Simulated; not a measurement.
# Cu2ZnSnS4, PBE with on-site exact exchange: a self-consistent calculation at fixed positions

Program: an electronic-structure code (development build), plane waves with its own PAW datasets. The cell is strained, with displaced atoms. It was generated, and needn't be a real material.

## Input

Lengths are in Å, energies in eV and positions fractional. Keys for the starting density, mixing and convergence are left out.

```yaml
crystal:
  lattice:
    - [-0.175757, 5.436967, 0.090285]
    - [5.799124, -0.175757, 0.04267]
    - [2.769088, 2.540476, -5.504706]
  atoms:
    - { symbol: Cu, position: [0.000731, 0.978092, 0.029222] }
    - { symbol: Cu, position: [0.738875, 0.245638, 0.511235] }
    - { symbol: Zn, position: [0.246055, 0.731888, 0.502209] }
    - { symbol: Sn, position: [0.508091, 0.509311, 0.991011] }
    - { symbol: S, position: [0.384983, 0.886722, 0.743857] }
    - { symbol: S, position: [0.112965, 0.119001, 0.24273] }
    - { symbol: S, position: [0.90221, 0.362206, 0.743647] }
    - { symbol: S, position: [0.654653, 0.628112, 0.259775] }
kpoints:
  mp_grid: { grid: [4, 4, 3], shift: [0.0, 0.5, 0.0] }
magnetization:
  spin_polarized: true
scf:
  occupations: { method: fermi_dirac, width: 0.0501 }
hamiltonian:
  pseudopotentials: { kind: paw }
  xc: pbe
  hubbard:
    projectors: all-electron-ortho-atomic
    sites: [{ species: Cu, l: d, exx: { coeff: 0.32 } }]
basis:
  ecutwfc: 420
```

## Result

- Free energy: -26174.6860 eV per cell, -3271.8358 eV per atom (its zero depends on the PAW datasets)
- Energy extrapolated to zero smearing: -26174.6860 eV per cell
- Valence electrons: 88
- k-points at the start of the run: 24
- Spin: collinear, with every site's spin moment under 0.01 μB

Electrons near each atom are the smooth valence density's integral over a sphere (radii in Å: Cu 1.40, Zn 1.40, Sn 1.40, S 1.32). The spheres may overlap, only waves up to 11 Å⁻¹ are summed, and the values aren't ionic charges.

| Atom | Electrons |
|---|---|
| Cu 1 | 18.72 |
| Cu 2 | 18.56 |
| Zn 3 | 11.20 |
| Sn 4 | 12.18 |
| S 5 | 5.37 |
| S 6 | 5.40 |
| S 7 | 5.33 |
| S 8 | 5.38 |

Long-wave Fourier components of the smooth valence density, as its integral over the cell times exp(-iG·r), in electrons:

| h k l | d, Å | Re | Im |
|---|---|---|---|
| 0 0 1 | 5.568 | 0.22 | -1.16 |
| 0 1 0 | 5.172 | 5.88 | -4.23 |
| 0 1 1 | 5.103 | 8.80 | 6.08 |
| 1 0 0 | 4.944 | 6.34 | 7.65 |
| 1 0 1 | 4.815 | 7.11 | -10.9 |
| 1 -1 0 | 4.090 | 0.22 | -1.64 |
| 1 1 1 | 3.841 | 0.34 | -3.07 |
| 1 -1 -1 | 3.318 | 49.1 | 13.4 |
| 1 -1 1 | 3.275 | 45.9 | -17.6 |
| 1 1 0 | 3.214 | 46.0 | -7.88 |
| 0 1 -1 | 3.149 | 5.31 | 11.6 |
| 1 0 -1 | 3.113 | 7.58 | -2.48 |
| 1 1 2 | 3.111 | 46.5 | 7.76 |
| 0 1 2 | 3.102 | 2.92 | -10.3 |

This state isn't known to be the ground state.
